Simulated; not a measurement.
# Te2Zr2, PBE: a self-consistent calculation at fixed positions

Program: an electronic-structure code (development build), plane waves with its own PAW datasets. The cell is strained, with displaced atoms. It was generated, and needn't be a real material.

## Input

Lengths are in Å, energies in eV and positions fractional. Keys for the starting density, mixing and convergence are left out.

```yaml
crystal:
  lattice:
    - [3.910663, 0.081409, -3.707236]
    - [-1.887443, 3.20758, -0.002546]
    - [3.950021, 0.098096, 3.745574]
  atoms:
    - { symbol: Te, position: [0.992765, 0.968495, 0.958476] }
    - { symbol: Te, position: [0.516734, 0.03907, 0.497068] }
    - { symbol: Zr, position: [0.411104, 0.680257, 0.939366] }
    - { symbol: Zr, position: [0.884658, 0.680893, 0.448294] }
kpoints:
  mp_grid: { grid: [4, 6, 4], shift: [0.0, 0.0, 0.0] }
magnetization:
  spin_polarized: false
scf:
  occupations: { method: fermi_dirac }
  lower_state_search: "off"
hamiltonian:
  pseudopotentials: { kind: paw }
  xc: pbe
basis:
  ecutwfc: 420
```

## Result

- Free energy: -22330.0324 eV per cell, -5582.5081 eV per atom (its zero depends on the PAW datasets)
- Energy extrapolated to zero smearing: -22330.0176 eV per cell
- Valence electrons: 56
- k-points at the start of the run: 52
- Spin: not polarised

Electrons near each atom are the smooth valence density's integral over a sphere (radii in Å: Te 1.40, Zr 1.40). The spheres may overlap, only waves up to 11 Å⁻¹ are summed, and the values aren't ionic charges.

| Atom | Electrons |
|---|---|
| Te 1 | 14.39 |
| Te 2 | 14.43 |
| Zr 3 | 10.08 |
| Zr 4 | 10.23 |

Long-wave Fourier components of the smooth valence density, as the integral over the cell of the density times exp(-iG·r), in electrons:

| h k l | d, Å | Re | Im |
|---|---|---|---|
| 0 0 1 | 5.077 | -0.63 | 3.59 |
| 1 0 0 | 5.022 | -0.84 | 3.17 |
| 1 0 -1 | 3.726 | 7.73 | -8.04 |
| 1 0 1 | 3.433 | 12.9 | -9.11 |
| 0 1 -1 | 3.331 | 0.72 | 2.03 |
| 1 -1 0 | 3.328 | 1.12 | -2.78 |
| 1 -1 1 | 3.294 | 13.1 | 13.7 |
| 0 1 0 | 3.250 | 14.0 | 11.1 |
| 0 0 2 | 2.538 | 22.2 | 10.3 |
| 2 0 0 | 2.511 | 18.2 | 7.80 |
| 0 1 -2 | 2.476 | 17.2 | 4.08 |
| 2 -1 0 | 2.460 | 22.1 | -6.37 |
| 1 -1 -1 | 2.454 | 16.0 | 6.62 |
| 1 1 -1 | 2.444 | 20.7 | -9.45 |

This state isn't known to be the ground state.
